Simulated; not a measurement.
# Dy, PBE: a self-consistent calculation at fixed positions

Program: an electronic-structure code (development build), plane waves with its own PAW datasets. The cell is a known structure type with other elements put in, then strained and with its atoms displaced. It was generated, and needn't be a real material.

## Input

Lengths are in Å, energies in eV and positions fractional. Keys for the starting density, mixing and convergence are left out.

```yaml
crystal:
  lattice:
    - [-1.922043, 1.87664, 1.850444]
    - [1.899605, -1.927573, 1.87894]
    - [1.850734, 1.856264, -1.901378]
  atoms:
    - { symbol: Dy, position: [0.023621, 0.008105, 0.052837] }
kpoints:
  mp_grid: { grid: [7, 7, 7], shift: [0.5, 0.5, 0.5] }
magnetization:
  spin_polarized: false
scf:
  occupations: { method: fermi_dirac }
  lower_state_search: "off"
hamiltonian:
  pseudopotentials: { kind: paw }
  xc: pbe
basis:
  ecutwfc: 420
```

## Result

- Free energy: -10601.7736 eV per cell, -10601.7736 eV per atom (its zero depends on the PAW datasets)
- Energy extrapolated to zero smearing: -10601.4394 eV per cell
- Valence electrons: 20
- k-points at the start of the run: 172
- Spin: not polarised

Electrons near each atom are the smooth valence density's integral over a sphere (radii in Å: Dy 1.40). The spheres may overlap, only waves up to 11 Å⁻¹ are summed, and the values aren't ionic charges.

| Atom | Electrons |
|---|---|
| Dy 1 | 18.07 |

Long-wave Fourier components of the smooth valence density, as its integral over the cell times exp(-iG·r), in electrons:

| h k l | d, Å | Re | Im |
|---|---|---|---|
| 1 -1 0 | 2.696 | 11.6 | -1.14 |
| 0 1 -1 | 2.674 | 11.1 | 3.21 |
| 1 0 -1 | 2.660 | 11.3 | 2.11 |
| 0 1 0 | 2.627 | 11.4 | -0.58 |
| 1 0 0 | 2.601 | 11.2 | -1.67 |
| 0 0 1 | 2.595 | 10.7 | -3.68 |
| 1 -1 -1 | 1.874 | 7.82 | 1.87 |
| 1 -1 1 | 1.865 | 7.26 | -3.32 |
| 1 1 -1 | 1.864 | 7.91 | 1.05 |
| 1 -2 1 | 1.555 | 5.48 | -2.18 |
| 1 -2 0 | 1.548 | 5.84 | -0.27 |
| 2 -1 -1 | 1.547 | 5.81 | 0.50 |
| 0 2 -1 | 1.541 | 5.65 | 1.32 |
| 1 1 -2 | 1.534 | 5.14 | 2.57 |

This state isn't known to be the ground state.
